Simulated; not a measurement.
# Mn, r2SCAN with spin-orbit coupling: a self-consistent calculation at fixed positions

Program: an electronic-structure code (development build), plane waves with its own PAW datasets. The cell is a known structure type with other elements put in, then strained and with its atoms displaced. It was generated, and needn't be a real material.

## Input

Lengths are in Å, energies in eV and positions fractional. Keys for the starting density, mixing and convergence are left out.

```yaml
crystal:
  lattice:
    - [-1.558194, 1.526191, 1.27651]
    - [1.578784, -1.569496, 1.354115]
    - [1.599486, 1.610788, -1.329106]
  atoms:
    - { symbol: Mn, position: [0.003978, 0.016001, 0.027593], spin: 4.5, spin_axis: [0.41279, -0.89886, 0.14718] }
kpoints:
  mp_grid: { grid: [9, 9, 8], shift: [0.0, 0.0, 0.0] }
magnetization:
  noncollinear: true
  spin_orbit: true
scf:
  occupations: { method: methfessel_paxton, width: 0.0451 }
hamiltonian:
  pseudopotentials: { kind: paw_fr }
  xc: r2scan
basis:
  ecutwfc: 500
```

## Result

- Free energy: -3902.4055 eV per cell, -3902.4055 eV per atom (its zero depends on the PAW datasets)
- Energy extrapolated to zero smearing: -3902.4054 eV per cell
- Valence electrons: 15
- k-points at the start of the run: 325
- Spin: spinor wavefunctions
- Total spin moment of the cell: about (1.5, -3.2, 0.5) μB

Electrons near each atom are the smooth valence density's integral over a sphere (radii in Å: Mn 1.40). The spheres may overlap, only waves up to 11 Å⁻¹ are summed, and the values aren't ionic charges. The spin moments are the program's own, under a smooth weight round each atom that overlaps its neighbours', so an atom can show some of a neighbour's spin and they needn't add up to the total.

| Atom | Electrons | Spin moment (x, y, z), μB |
|---|---|---|
| Mn 1 | 14.62 | 1.40, -3.05, 0.50 |

Long-wave Fourier components of the smooth valence density, as its integral over the cell times exp(-iG·r), in electrons:

| h k l | d, Å | Re | Im |
|---|---|---|---|
| 0 0 1 | 2.262 | 8.28 | -1.45 |
| 1 -1 0 | 2.202 | 8.19 | 0.62 |
| 0 1 -1 | 2.049 | 7.65 | 0.56 |
| 0 1 0 | 2.042 | 7.61 | -0.77 |
| 1 0 -1 | 2.010 | 7.45 | 1.11 |
| 1 0 0 | 1.982 | 7.44 | -0.19 |
| 1 -1 -1 | 1.589 | 5.59 | 1.42 |
| 1 -1 1 | 1.567 | 5.64 | -0.55 |
| 1 1 -1 | 1.315 | 4.19 | 0.20 |
| 0 1 -2 | 1.262 | 3.72 | 0.93 |
| 1 0 -2 | 1.258 | 3.62 | 1.21 |
| 0 1 1 | 1.258 | 3.66 | -1.03 |
| 1 -2 0 | 1.253 | 3.72 | 0.66 |
| 1 -2 1 | 1.249 | 3.75 | 0.01 |

This state isn't known to be the ground state.
